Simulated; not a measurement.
# Hf2Ge4, HSE06: a self-consistent calculation at fixed positions

Program: an electronic-structure code (development build), plane waves with its own PAW datasets. The cell matches entry 2310673 of the Crystallography Open Database, at 1.027 times its volume per atom.

## Input

Lengths are in Å, energies in eV and positions fractional. Keys for the starting density, mixing and convergence are left out.

```yaml
crystal:
  lattice:
    - [3.84987, 0.0, 0.0]
    - [1.924935, -7.569775, 0.0]
    - [0.0, 0.0, -3.813948]
  atoms:
    - { symbol: Hf, position: [0.106, 0.788, 0.75] }
    - { symbol: Hf, position: [0.894, 0.212, 0.25] }
    - { symbol: Ge, position: [0.75, 0.5, 0.75] }
    - { symbol: Ge, position: [0.25, 0.5, 0.25] }
    - { symbol: Ge, position: [0.441, 0.118, 0.75] }
    - { symbol: Ge, position: [0.559, 0.882, 0.25] }
kpoints:
  mp_grid: { grid: [3, 2, 3], shift: [0, 0, 0] }
magnetization:
  spin_polarized: false
scf:
  occupations: { method: fermi_dirac }
hamiltonian:
  pseudopotentials: { kind: paw }
  xc: hse06
basis:
  ecutwfc: 420
```

## Result

The hybrid ran on the mesh above. Its free energy and density were then corrected to a 5×3×5 mesh, by adding the change that a PBE run showed between the two meshes.

- Free energy: -48629.6805 eV per cell, -8104.9468 eV per atom (its zero depends on the PAW datasets)
- Valence electrons: 108
- k-points at the start of the run: 8
- Spin: not polarised

Electrons near each atom are the smooth valence density's integral over a sphere (radii in Å: Hf 1.40, Ge 1.40). The spheres may overlap, only waves up to 11 Å⁻¹ are summed, and the values aren't ionic charges.

| Atom | Electrons |
|---|---|
| Hf 1 | 23.90 |
| Hf 2 | 23.90 |
| Ge 3 | 13.06 |
| Ge 4 | 13.06 |
| Ge 5 | 13.14 |
| Ge 6 | 13.14 |

Long-wave Fourier components of the smooth valence density, as its integral over the cell times exp(-iG·r), in electrons:

| h k l | d, Å | Re | Im |
|---|---|---|---|
| 0 1 0 | 7.570 | 4.51 | 0.00 |
| 0 2 0 | 3.785 | -11.6 | 0.00 |
| 1 0 0 | 3.731 | 10.8 | 0.00 |
| 1 1 0 | 3.731 | 10.8 | 0.00 |
| 0 1 1 | 3.406 | -22.4 | 0.00 |
| 0 1 -1 | 3.406 | 22.4 | 0.00 |
| 1 2 0 | 3.061 | -23.2 | 0.00 |
| 1 -1 0 | 3.061 | -23.2 | 0.00 |
| 0 2 1 | 2.687 | 3.43 | 0.00 |
| 0 2 -1 | 2.687 | -3.43 | 0.00 |
| 1 0 1 | 2.667 | 8.15 | 0.00 |
| 1 0 -1 | 2.667 | -8.15 | 0.00 |
| 1 1 1 | 2.667 | -8.16 | 0.00 |
| 1 1 -1 | 2.667 | 8.16 | 0.00 |

This state isn't known to be the ground state.
